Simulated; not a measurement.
# Lu2P2O8, PBE with spin-orbit coupling: a self-consistent calculation at fixed positions

Program: an electronic-structure code (development build), plane waves with its own PAW datasets. The cell is strained, with displaced atoms. It was generated, and needn't be a real material.

## Input

Lengths are in Å, energies in eV and positions fractional. Keys for the starting density, mixing and convergence are left out.

```yaml
crystal:
  lattice:
    - [-3.379878, 3.415357, 2.993166]
    - [3.416692, -3.470507, 3.098059]
    - [3.415943, 3.506571, -3.05607]
  atoms:
    - { symbol: Lu, position: [0.868137, 0.151617, 0.758574] }
    - { symbol: Lu, position: [0.149901, 0.900699, 0.268443] }
    - { symbol: P, position: [0.609829, 0.37093, 0.237969] }
    - { symbol: P, position: [0.393923, 0.633194, 0.745563] }
    - { symbol: O, position: [0.278856, 0.211356, 0.07552] }
    - { symbol: O, position: [0.195142, 0.650853, 0.932255] }
    - { symbol: O, position: [0.644406, 0.204905, 0.443918] }
    - { symbol: O, position: [0.226122, 0.290508, 0.591217] }
    - { symbol: O, position: [0.711454, 0.787768, 0.908582] }
    - { symbol: O, position: [0.801969, 0.725522, 0.440808] }
    - { symbol: O, position: [0.375937, 0.798008, 0.563028] }
    - { symbol: O, position: [0.792047, 0.334267, 0.075325] }
kpoints:
  mp_grid: { grid: [4, 4, 4], shift: [0.5, 0.5, 0.0] }
magnetization:
  noncollinear: true
  spin_orbit: true
scf:
  occupations: { method: fermi_dirac }
hamiltonian:
  pseudopotentials: { kind: paw_fr }
  xc: pbe
basis:
  ecutwfc: 420
```

## Result

- Free energy: -35563.7465 eV per cell, -2963.6455 eV per atom (its zero depends on the PAW datasets)
- Energy extrapolated to zero smearing: -35563.7465 eV per cell
- Valence electrons: 108
- k-points at the start of the run: 32
- Spin: spinor wavefunctions, with every site's spin moment under 0.01 μB

Electrons near each atom are the smooth valence density's integral over a sphere (radii in Å: Lu 1.40, P 1.39, O 0.95). The spheres may overlap, only waves up to 11 Å⁻¹ are summed, and the values aren't ionic charges.

| Atom | Electrons |
|---|---|
| Lu 1 | 23.11 |
| Lu 2 | 22.97 |
| P 3 | 8.20 |
| P 4 | 8.73 |
| O 5 | 5.93 |
| O 6 | 5.75 |
| O 7 | 5.79 |
| O 8 | 5.89 |
| O 9 | 5.99 |
| O 10 | 5.79 |
| O 11 | 5.86 |
| O 12 | 5.88 |

Long-wave Fourier components of the smooth valence density, as its integral over the cell times exp(-iG·r), in electrons:

| h k l | d, Å | Re | Im |
|---|---|---|---|
| 0 0 1 | 4.888 | -1.76 | 1.60 |
| 1 -1 0 | 4.836 | -4.68 | 0.08 |
| 0 1 -1 | 4.614 | -21.9 | 1.59 |
| 0 1 0 | 4.574 | 22.4 | -4.82 |
| 1 0 0 | 4.531 | 17.9 | -1.10 |
| 1 0 -1 | 4.519 | 25.8 | 0.63 |
| 1 -1 1 | 3.460 | -47.6 | 0.53 |
| 1 -1 -1 | 3.416 | 45.9 | 5.82 |
| 1 1 -1 | 3.045 | 3.07 | 0.83 |
| 0 1 -2 | 2.775 | -7.08 | -0.17 |
| 1 -2 1 | 2.768 | -9.09 | -3.14 |
| 1 0 1 | 2.751 | -14.7 | 2.36 |
| 0 1 1 | 2.749 | 10.3 | -6.53 |
| 1 -2 0 | 2.748 | -15.0 | -7.13 |

This state isn't known to be the ground state.
